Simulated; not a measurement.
# Ba2CuBrO2, a composed functional: a self-consistent calculation at fixed positions

Program: an electronic-structure code (development build), plane waves with its own PAW datasets. The cell is strained, with displaced atoms. It was generated, and needn't be a real material.

## Input

Lengths are in Å, energies in eV and positions fractional. Keys for the starting density, mixing and convergence are left out.

```yaml
crystal:
  lattice:
    - [3.98636, 0.036626, 0.095483]
    - [-1.961461, 3.863765, -0.096253]
    - [-1.763903, 1.147408, 9.587216]
  atoms:
    - { symbol: Ba, position: [0.742997, 0.255432, 0.24139] }
    - { symbol: Ba, position: [0.240828, 0.730513, 0.760464] }
    - { symbol: Cu, position: [0.50224, 0.506874, 0.498558], spin: 1.0 }
    - { symbol: Br, position: [0.999774, 0.999331, 0.003095] }
    - { symbol: O, position: [0.436846, 0.558204, 0.314992] }
    - { symbol: O, position: [0.561468, 0.447459, 0.681871] }
kpoints:
  mp_grid: { grid: [3, 3, 1], shift: [0, 0, 0] }
magnetization:
  spin_polarized: true
scf:
  occupations: { method: fermi_dirac }
hamiltonian:
  pseudopotentials: { kind: paw }
  xc: { preset: r2scan0, exx: 0.151 }
basis:
  ecutwfc: 500
```

## Result

The hybrid ran on the mesh above. Its free energy and density were then corrected to a 5×5×2 mesh, by adding the change that an r2SCAN run showed between the two meshes.

- Free energy: -22496.3276 eV per cell, -3749.3879 eV per atom (its zero depends on the PAW datasets)
- Valence electrons: 58
- k-points at the start of the run: 5
- Spin: collinear, with every site's spin moment under 0.01 μB

Electrons near each atom are the smooth valence density's integral over a sphere (radii in Å: Ba 1.40, Cu 1.40, Br 1.40, O 0.95). The spheres may overlap, only waves up to 11 Å⁻¹ are summed, and the values aren't ionic charges.

| Atom | Electrons |
|---|---|
| Ba 1 | 7.42 |
| Ba 2 | 7.43 |
| Cu 3 | 19.39 |
| Br 4 | 6.19 |
| O 5 | 5.75 |
| O 6 | 5.75 |

Long-wave Fourier components of the smooth valence density, as its integral over the cell times exp(-iG·r), in electrons:

| h k l | d, Å | Re | Im |
|---|---|---|---|
| 0 0 1 | 9.641 | -15.7 | -0.35 |
| 0 0 2 | 4.820 | 2.02 | 0.10 |
| 0 1 0 | 3.860 | -22.4 | 0.85 |
| 0 1 1 | 3.723 | 17.4 | -1.02 |
| 1 0 0 | 3.556 | -21.1 | 0.18 |
| 1 -1 -1 | 3.470 | -20.9 | -0.37 |
| 1 -1 0 | 3.461 | 17.8 | 0.55 |
| 0 1 -1 | 3.458 | 28.4 | -0.31 |
| 1 0 -1 | 3.442 | 17.6 | -0.80 |
| 1 0 1 | 3.240 | 26.5 | 0.21 |
| 0 0 3 | 3.214 | -4.03 | -0.30 |
| 0 1 2 | 3.184 | -8.41 | 0.26 |
| 1 -1 -2 | 3.099 | 25.2 | 0.41 |
| 1 -1 1 | 3.079 | -9.59 | -0.53 |

This state isn't known to be the ground state.
